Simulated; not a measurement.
# UTl2Ag2Se4, PBE +U: a self-consistent calculation at fixed positions

Program: an electronic-structure code (development build), plane waves with its own PAW datasets. The cell matches entry 4325666 of the Crystallography Open Database, at 1.015 times its volume per atom.

## Input

Lengths are in Å, energies in eV and positions fractional. Keys for the starting density, mixing and convergence are left out.

```yaml
crystal:
  lattice:
    - [0.0, 4.2511, 0.0]
    - [7.281921, -2.12555, 0.0]
    - [-1.511979, 2.12555, -7.574125]
  atoms:
    - { symbol: U, position: [0.0, 0.0, 0.0], spin: 2.0 }
    - { symbol: Tl, position: [0.37149, 0.45226, 0.70928] }
    - { symbol: Tl, position: [0.62851, 0.54774, 0.29072] }
    - { symbol: Ag, position: [0.31027, 0.98949, 0.36895] }
    - { symbol: Ag, position: [0.68973, 0.01051, 0.63105] }
    - { symbol: Se, position: [0.07178, 0.78886, 0.6453] }
    - { symbol: Se, position: [0.92822, 0.21114, 0.3547] }
    - { symbol: Se, position: [0.65566, 0.24922, 0.9379] }
    - { symbol: Se, position: [0.34434, 0.75078, 0.0621] }
kpoints:
  mp_grid: { grid: [5, 3, 3], shift: [0.5, 0.0, 0.5] }
magnetization:
  spin_polarized: true
scf:
  occupations: { method: fermi_dirac }
hamiltonian:
  pseudopotentials: { kind: paw }
  xc: pbe
  hubbard:
    sites: [{ species: U, l: f, u_eff: 3.82 }]
    projectors: all-electron-ortho-atomic
basis:
  ecutwfc: 420
```

## Result

- Free energy: -74040.0781 eV per cell, -8226.6753 eV per atom (its zero depends on the PAW datasets)
- Energy extrapolated to zero smearing: -74040.0771 eV per cell
- Valence electrons: 142
- k-points at the start of the run: 23
- Spin: collinear
- Total spin moment of the cell: about 2.0 μB

Electrons near each atom are the smooth valence density's integral over a sphere (radii in Å: U 1.40, Tl 1.40, Ag 1.40, Se 1.40). The spheres may overlap, only waves up to 11 Å⁻¹ are summed, and the values aren't ionic charges. The spin moments are the program's own, from other spheres that don't overlap.

| Atom | Electrons | Spin moment, μB |
|---|---|---|
| U 1 | 10.75 | 2.03 |
| Tl 2 | 11.16 | -0.01 |
| Tl 3 | 11.16 | -0.01 |
| Ag 4 | 18.07 | -0.01 |
| Ag 5 | 18.07 | -0.01 |
| Se 6 | 15.05 | -0.04 |
| Se 7 | 15.05 | -0.04 |
| Se 8 | 15.10 | -0.04 |
| Se 9 | 15.10 | -0.04 |

Eigenvalues of the Hubbard occupation matrices (spin up; spin down):

- U 1 5f: 0.02 0.03 0.08 0.12 0.21 0.99 1.00; 0.00 0.02 0.02 0.02 0.06 0.07 0.09

Long-wave Fourier components of the smooth valence density, as the integral over the cell of the density times exp(-iG·r), in electrons:

| h k l | d, Å | Re | Im |
|---|---|---|---|
| 0 0 1 | 7.574 | -8.75 | 0.00 |
| 0 1 0 | 7.141 | 32.0 | 0.00 |
| 0 1 -1 | 5.793 | -7.92 | 0.00 |
| 0 1 1 | 4.752 | -15.0 | 0.00 |
| 1 0 0 | 3.991 | -6.72 | 0.00 |
| 1 -1 1 | 3.991 | -6.72 | 0.00 |
| 1 0 1 | 3.881 | -16.0 | 0.00 |
| 1 -1 0 | 3.881 | -16.0 | 0.00 |
| 0 0 2 | 3.787 | 1.83 | 0.00 |
| 0 1 -2 | 3.655 | -18.5 | 0.00 |
| 0 2 0 | 3.571 | 2.78 | 0.00 |
| 0 2 -1 | 3.505 | -9.68 | 0.00 |
| 1 0 -1 | 3.261 | -1.96 | 0.00 |
| 1 -1 2 | 3.261 | -1.94 | 0.00 |

This state isn't known to be the ground state. An open f shell has many self-consistent states, and a run often ends in a higher one.
